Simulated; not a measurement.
# LuNa2Co3, r2SCAN: a self-consistent calculation at fixed positions

Program: an electronic-structure code (development build), plane waves with its own PAW datasets. The cell is a known structure type with other elements put in, then strained and with its atoms displaced. It was generated, and needn't be a real material.

## Input

Lengths are in Å, energies in eV and positions fractional. Keys for the starting density, mixing and convergence are left out.

```yaml
crystal:
  lattice:
    - [2.800026, 4.851103, -0.000691]
    - [-2.803155, 4.85291, -0.000936]
    - [0.000148, -0.000568, 3.382499]
  atoms:
    - { symbol: Lu, position: [0.994544, 0.997742, 0.026179] }
    - { symbol: Na, position: [0.336645, 0.333752, 0.996208] }
    - { symbol: Na, position: [0.676956, 0.661428, 0.99894] }
    - { symbol: Co, position: [0.49792, 0.511917, 0.491944] }
    - { symbol: Co, position: [0.517214, 0.002406, 0.504466] }
    - { symbol: Co, position: [0.998195, 0.489837, 0.503412] }
kpoints:
  mp_grid: { grid: [4, 4, 5], shift: [0.0, 0.0, 0.0] }
magnetization:
  spin_polarized: false
scf:
  occupations: { method: fermi_dirac }
  lower_state_search: "off"
hamiltonian:
  pseudopotentials: { kind: paw }
  xc: r2scan
basis:
  ecutwfc: 500
```

## Result

- Free energy: -33106.5660 eV per cell, -5517.7610 eV per atom (its zero depends on the PAW datasets)
- Energy extrapolated to zero smearing: -33106.3588 eV per cell
- Valence electrons: 94
- k-points at the start of the run: 42
- Spin: not polarised

Electrons near each atom are the smooth valence density's integral over a sphere (radii in Å: Lu 1.40, Na 1.40, Co 1.39). The spheres may overlap, only waves up to 11 Å⁻¹ are summed, and the values aren't ionic charges.

| Atom | Electrons |
|---|---|
| Lu 1 | 22.70 |
| Na 2 | 9.15 |
| Na 3 | 9.20 |
| Co 4 | 16.50 |
| Co 5 | 16.49 |
| Co 6 | 16.50 |

Long-wave Fourier components of the smooth valence density, as its integral over the cell times exp(-iG·r), in electrons:

| h k l | d, Å | Re | Im |
|---|---|---|---|
| 0 1 0 | 4.854 | -1.95 | 0.12 |
| 1 1 0 | 4.852 | -1.73 | 1.04 |
| 1 0 0 | 4.851 | -1.40 | 2.65 |
| 0 0 1 | 3.382 | -8.23 | -2.81 |
| 1 2 0 | 2.802 | 17.2 | 5.91 |
| 1 -1 0 | 2.802 | 17.1 | 2.44 |
| 2 1 0 | 2.801 | 16.8 | -2.81 |
| 0 1 -1 | 2.775 | 21.3 | 2.26 |
| 1 1 -1 | 2.775 | 21.7 | 5.10 |
| 0 1 1 | 2.775 | 21.7 | -1.91 |
| 1 0 -1 | 2.775 | 21.8 | 1.75 |
| 1 0 1 | 2.775 | 22.1 | -2.72 |
| 1 1 1 | 2.774 | 21.6 | -2.84 |
| 0 2 0 | 2.427 | 42.4 | -0.32 |

This state isn't known to be the ground state.
